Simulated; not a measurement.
# Sb2Rb2Zn2, HSE06: a self-consistent calculation at fixed positions

Program: an electronic-structure code (development build), plane waves with its own PAW datasets. The cell is a known structure type with other elements put in, at an estimated volume. It was generated, and needn't be a real material.

## Input

Lengths are in Å, energies in eV and positions fractional. Keys for the starting density, mixing and convergence are left out.

```yaml
crystal:
  lattice:
    - [4.765607, 0.0, 0.0]
    - [0.0, 4.765607, 0.0]
    - [0.0, 0.0, 8.522894]
  atoms:
    - { symbol: Sb, position: [0.0, 0.5, 0.178] }
    - { symbol: Sb, position: [0.5, 0.0, 0.822] }
    - { symbol: Rb, position: [0.0, 0.5, 0.646] }
    - { symbol: Rb, position: [0.5, 0.0, 0.354] }
    - { symbol: Zn, position: [0.0, 0.0, 0.0] }
    - { symbol: Zn, position: [0.5, 0.5, 0.0] }
kpoints:
  mp_grid: { grid: [3, 3, 1], shift: [0, 0, 0] }
magnetization:
  spin_polarized: false
scf:
  occupations: { method: fermi_dirac }
hamiltonian:
  pseudopotentials: { kind: paw }
  xc: hse06
basis:
  ecutwfc: 420
```

## Result

The hybrid ran on the mesh above. Its free energy and density were then corrected to a 4×4×2 mesh, by adding the change that a PBE run showed between the two meshes.

- Free energy: -26157.4182 eV per cell, -4359.5697 eV per atom (its zero depends on the PAW datasets)
- Valence electrons: 72
- k-points at the start of the run: 3
- Spin: not polarised

Electrons near each atom are the smooth valence density's integral over a sphere (radii in Å: Sb 1.40, Rb 1.40, Zn 1.40). The spheres may overlap, only waves up to 11 Å⁻¹ are summed, and the values aren't ionic charges.

| Atom | Electrons |
|---|---|
| Sb 1 | 13.13 |
| Sb 2 | 13.13 |
| Rb 3 | 7.47 |
| Rb 4 | 7.47 |
| Zn 5 | 11.03 |
| Zn 6 | 11.03 |

Long-wave Fourier components of the smooth valence density, as the integral over the cell of the density times exp(-iG·r), in electrons:

| h k l | d, Å | Re | Im |
|---|---|---|---|
| 0 0 1 | 8.523 | 25.4 | 0.00 |
| 0 0 2 | 4.261 | 2.37 | 0.00 |
| 0 1 1 | 4.160 | 0.00 | 11.1 |
| 0 1 -1 | 4.160 | 0.00 | -11.1 |
| 1 0 1 | 4.160 | 0.00 | -11.1 |
| 1 0 -1 | 4.160 | 0.00 | 11.1 |
| 1 1 0 | 3.370 | -11.2 | 0.00 |
| 1 -1 0 | 3.370 | -11.2 | 0.00 |
| 0 1 2 | 3.177 | 0.00 | 23.2 |
| 0 1 -2 | 3.177 | 0.00 | -23.2 |
| 1 0 2 | 3.177 | 0.00 | -23.2 |
| 1 0 -2 | 3.177 | 0.00 | 23.2 |
| 1 1 1 | 3.134 | 14.7 | 0.00 |
| 1 1 -1 | 3.134 | 14.7 | 0.00 |

This state isn't known to be the ground state.
